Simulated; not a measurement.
# Tb2Al2O8, PBE: a self-consistent calculation at fixed positions

Program: an electronic-structure code (development build), plane waves with its own PAW datasets. The cell is a known structure type with other elements put in, then strained and with its atoms displaced. It was generated, and needn't be a real material.

## Input

Lengths are in Å, energies in eV and positions fractional. Keys for the starting density, mixing and convergence are left out.

```yaml
crystal:
  lattice:
    - [-3.520966, 3.642279, 3.205534]
    - [3.507217, -3.541984, 3.075618]
    - [3.519161, 3.540179, -3.09128]
  atoms:
    - { symbol: Tb, position: [0.002071, 0.000323, 0.014102] }
    - { symbol: Tb, position: [0.751283, 0.262353, 0.509106] }
    - { symbol: Al, position: [0.522321, 0.512017, 0.028104] }
    - { symbol: Al, position: [0.255823, 0.745066, 0.487688] }
    - { symbol: O, position: [0.535096, 0.368595, 0.21158] }
    - { symbol: O, position: [0.100874, 0.412712, 0.333509] }
    - { symbol: O, position: [0.164383, 0.316912, 0.808202] }
    - { symbol: O, position: [0.073063, 0.77623, 0.674694] }
    - { symbol: O, position: [0.226723, 0.931326, 0.29498] }
    - { symbol: O, position: [0.663042, 0.474582, 0.821223] }
    - { symbol: O, position: [0.604123, 0.898293, 0.684236] }
    - { symbol: O, position: [0.6666, 0.833824, 0.161325] }
kpoints:
  mp_grid: { grid: [4, 4, 4], shift: [0.5, 0.5, 0.5] }
magnetization:
  spin_polarized: false
scf:
  occupations: { method: fermi_dirac }
  lower_state_search: "off"
hamiltonian:
  pseudopotentials: { kind: paw }
  xc: pbe
basis:
  ecutwfc: 420
```

## Result

- Free energy: -25496.6401 eV per cell, -2124.7200 eV per atom (its zero depends on the PAW datasets)
- Energy extrapolated to zero smearing: -25495.8970 eV per cell
- Valence electrons: 92
- k-points at the start of the run: 32
- Spin: not polarised

Electrons near each atom are the smooth valence density's integral over a sphere (radii in Å: Tb 1.40, Al 1.40, O 0.95). The spheres may overlap, only waves up to 11 Å⁻¹ are summed, and the values aren't ionic charges.

| Atom | Electrons |
|---|---|
| Tb 1 | 16.89 |
| Tb 2 | 16.72 |
| Al 3 | 6.76 |
| Al 4 | 5.19 |
| O 5 | 5.74 |
| O 6 | 5.75 |
| O 7 | 5.57 |
| O 8 | 5.60 |
| O 9 | 5.66 |
| O 10 | 5.67 |
| O 11 | 5.62 |
| O 12 | 5.77 |

Long-wave Fourier components of the smooth valence density, as its integral over the cell times exp(-iG·r), in electrons:

| h k l | d, Å | Re | Im |
|---|---|---|---|
| 1 -1 0 | 5.023 | 4.11 | -1.93 |
| 0 0 1 | 5.021 | -0.46 | -0.95 |
| 1 0 0 | 4.803 | 11.2 | 11.8 |
| 1 0 -1 | 4.692 | 11.9 | -9.71 |
| 0 1 0 | 4.672 | 9.23 | -10.4 |
| 0 1 -1 | 4.654 | 12.4 | 12.6 |
| 1 -1 1 | 3.590 | 32.8 | -1.12 |
| 1 -1 -1 | 3.513 | 34.0 | 2.31 |
| 1 1 -1 | 3.139 | 0.89 | 0.81 |
| 2 -1 0 | 2.885 | 4.83 | -5.90 |
| 1 0 1 | 2.879 | 2.36 | -4.19 |
| 2 -1 -1 | 2.841 | -0.04 | 4.00 |
| 0 1 1 | 2.831 | 7.16 | 5.65 |
| 0 1 -2 | 2.818 | 0.88 | 0.42 |

This state isn't known to be the ground state.
